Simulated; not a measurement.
# Eu2O8Dy2, r2SCAN: a self-consistent calculation at fixed positions

Program: an electronic-structure code (development build), plane waves with its own PAW datasets. The cell is a known structure type with other elements put in, at an estimated volume. It was generated, and needn't be a real material.

## Input

Lengths are in Å, energies in eV and positions fractional. Keys for the starting density, mixing and convergence are left out.

```yaml
crystal:
  lattice:
    - [5.747383, 0.0, 0.0]
    - [0.0, 5.912705, 0.0]
    - [-0.635313, 0.0, 5.507719]
  atoms:
    - { symbol: Eu, position: [0.25, 0.3069, 0.0] }
    - { symbol: Eu, position: [0.75, 0.6931, 0.0] }
    - { symbol: O, position: [0.4965, 0.4348, 0.2688] }
    - { symbol: O, position: [0.0035, 0.4348, 0.7312] }
    - { symbol: O, position: [0.5035, 0.5652, 0.7312] }
    - { symbol: O, position: [0.9965, 0.5652, 0.2688] }
    - { symbol: O, position: [0.0997, 0.0868, 0.2534] }
    - { symbol: O, position: [0.4003, 0.0868, 0.7466] }
    - { symbol: O, position: [0.9003, 0.9132, 0.7466] }
    - { symbol: O, position: [0.5997, 0.9132, 0.2534] }
    - { symbol: Dy, position: [0.25, 0.7656, 0.5] }
    - { symbol: Dy, position: [0.75, 0.2344, 0.5] }
kpoints:
  mp_grid: { grid: [3, 3, 3], shift: [0.5, 0.5, 0.5] }
magnetization:
  spin_polarized: false
scf:
  occupations: { method: fermi_dirac }
  lower_state_search: standard
hamiltonian:
  pseudopotentials: { kind: paw }
  xc: r2scan
total_charge: 2
basis:
  ecutwfc: 500
```

## Result

- Free energy: -43346.5792 eV per cell, -3612.2149 eV per atom (its zero depends on the PAW datasets)
- Energy extrapolated to zero smearing: -43346.1650 eV per cell
- Valence electrons: 120
- k-points at the start of the run: 10
- Spin: not polarised

Electrons near each atom are the smooth valence density's integral over a sphere (radii in Å: Eu 1.40, O 0.95, Dy 1.40). The spheres may overlap, only waves up to 11 Å⁻¹ are summed, and the values aren't ionic charges.

| Atom | Electrons |
|---|---|
| Eu 1 | 14.87 |
| Eu 2 | 14.87 |
| O 3 | 5.60 |
| O 4 | 5.60 |
| O 5 | 5.60 |
| O 6 | 5.60 |
| O 7 | 5.45 |
| O 8 | 5.45 |
| O 9 | 5.45 |
| O 10 | 5.45 |
| Dy 11 | 17.54 |
| Dy 12 | 17.54 |

Long-wave Fourier components of the smooth valence density, as its integral over the cell times exp(-iG·r), in electrons:

| h k l | d, Å | Re | Im |
|---|---|---|---|
| 0 1 0 | 5.913 | -7.87 | 0.00 |
| 0 0 1 | 5.508 | -9.16 | 0.00 |
| 1 1 0 | 4.107 | 0.74 | 0.00 |
| 1 -1 0 | 4.107 | -0.74 | 0.00 |
| 0 1 1 | 4.030 | -9.19 | 0.00 |
| 0 1 -1 | 4.030 | -9.19 | 0.00 |
| 1 1 -1 | 3.431 | -46.3 | 0.00 |
| 1 -1 -1 | 3.431 | 46.3 | 0.00 |
| 1 1 1 | 3.170 | -44.5 | 0.00 |
| 1 -1 1 | 3.170 | 44.5 | 0.00 |
| 0 2 0 | 2.956 | -18.1 | 0.00 |
| 2 0 0 | 2.855 | -19.4 | 0.00 |
| 0 0 2 | 2.754 | 7.73 | 0.00 |
| 2 0 -1 | 2.662 | 18.8 | 0.00 |

This state isn't known to be the ground state.
